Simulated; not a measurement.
# K2NaGaF6, a composed functional: a self-consistent calculation at fixed positions

Program: an electronic-structure code (development build), plane waves with its own PAW datasets. The cell is a crystal's, with a point defect. It was generated, and needn't be a real material.

## Input

Lengths are in Å, energies in eV and positions fractional. Keys for the starting density, mixing and convergence are left out.

```yaml
crystal:
  lattice:
    - [-0.059291, 4.256535, 4.297374]
    - [4.23273, -0.01424, 4.252323]
    - [4.237608, 4.216362, -0.019117]
  atoms:
    - { symbol: K, position: [0.242701, 0.269715, 0.261992] }
    - { symbol: Na, position: [0.769178, 0.768871, 0.738204] }
    - { symbol: K, position: [0.00762, 0.98909, 0.041984] }
    - { symbol: Ga, position: [0.503932, 0.504352, 0.508588] }
    - { symbol: F, position: [0.680389, 0.292794, 0.300169] }
    - { symbol: F, position: [0.300978, 0.71907, 0.263213] }
    - { symbol: F, position: [0.276153, 0.742025, 0.701649] }
    - { symbol: F, position: [0.71349, 0.290037, 0.674451] }
    - { symbol: F, position: [0.299753, 0.303052, 0.691887] }
    - { symbol: F, position: [0.715826, 0.743249, 0.281341] }
kpoints:
  mp_grid: { grid: [4, 4, 4], shift: [0.5, 0.0, 0.5] }
magnetization:
  spin_polarized: false
scf:
  occupations: { method: fermi_dirac }
  lower_state_search: "off"
hamiltonian:
  pseudopotentials: { kind: paw }
  xc: { exchange: r2scan, correlation: pbesol }
basis:
  ecutwfc: 500
```

## Result

- Free energy: -13255.8584 eV per cell, -1325.5858 eV per atom (its zero depends on the PAW datasets)
- Energy extrapolated to zero smearing: -13255.8584 eV per cell
- Valence electrons: 82
- k-points at the start of the run: 32
- Spin: not polarised

Electrons near each atom are the smooth valence density's integral over a sphere (radii in Å: K 1.40, Na 1.40, Ga 1.40, F 0.96). The spheres may overlap, only waves up to 11 Å⁻¹ are summed, and the values aren't ionic charges.

| Atom | Electrons |
|---|---|
| K 1 | 7.82 |
| Na 2 | 8.05 |
| K 3 | 8.03 |
| Ga 4 | 15.01 |
| F 5 | 6.83 |
| F 6 | 6.80 |
| F 7 | 6.79 |
| F 8 | 6.93 |
| F 9 | 6.85 |
| F 10 | 6.78 |

Long-wave Fourier components of the smooth valence density, as its integral over the cell times exp(-iG·r), in electrons:

| h k l | d, Å | Re | Im |
|---|---|---|---|
| 1 0 0 | 4.979 | -13.4 | 0.38 |
| 0 0 1 | 4.917 | -16.3 | -1.54 |
| 0 1 0 | 4.910 | -11.1 | 2.19 |
| 1 1 1 | 4.888 | -12.8 | -1.61 |
| 1 1 0 | 4.284 | 17.3 | 3.48 |
| 0 1 1 | 4.264 | 16.9 | 2.17 |
| 1 0 1 | 4.243 | 17.3 | -1.75 |
| 1 0 -1 | 3.045 | 17.9 | -2.03 |
| 1 -1 0 | 3.027 | 17.3 | -0.91 |
| 2 1 1 | 3.024 | 17.0 | -2.40 |
| 0 1 -1 | 3.006 | 17.1 | 3.68 |
| 1 2 1 | 3.000 | 15.5 | -0.73 |
| 1 1 2 | 2.989 | 17.3 | -8.95 |
| 2 1 0 | 2.598 | -7.01 | -2.88 |

This state isn't known to be the ground state.
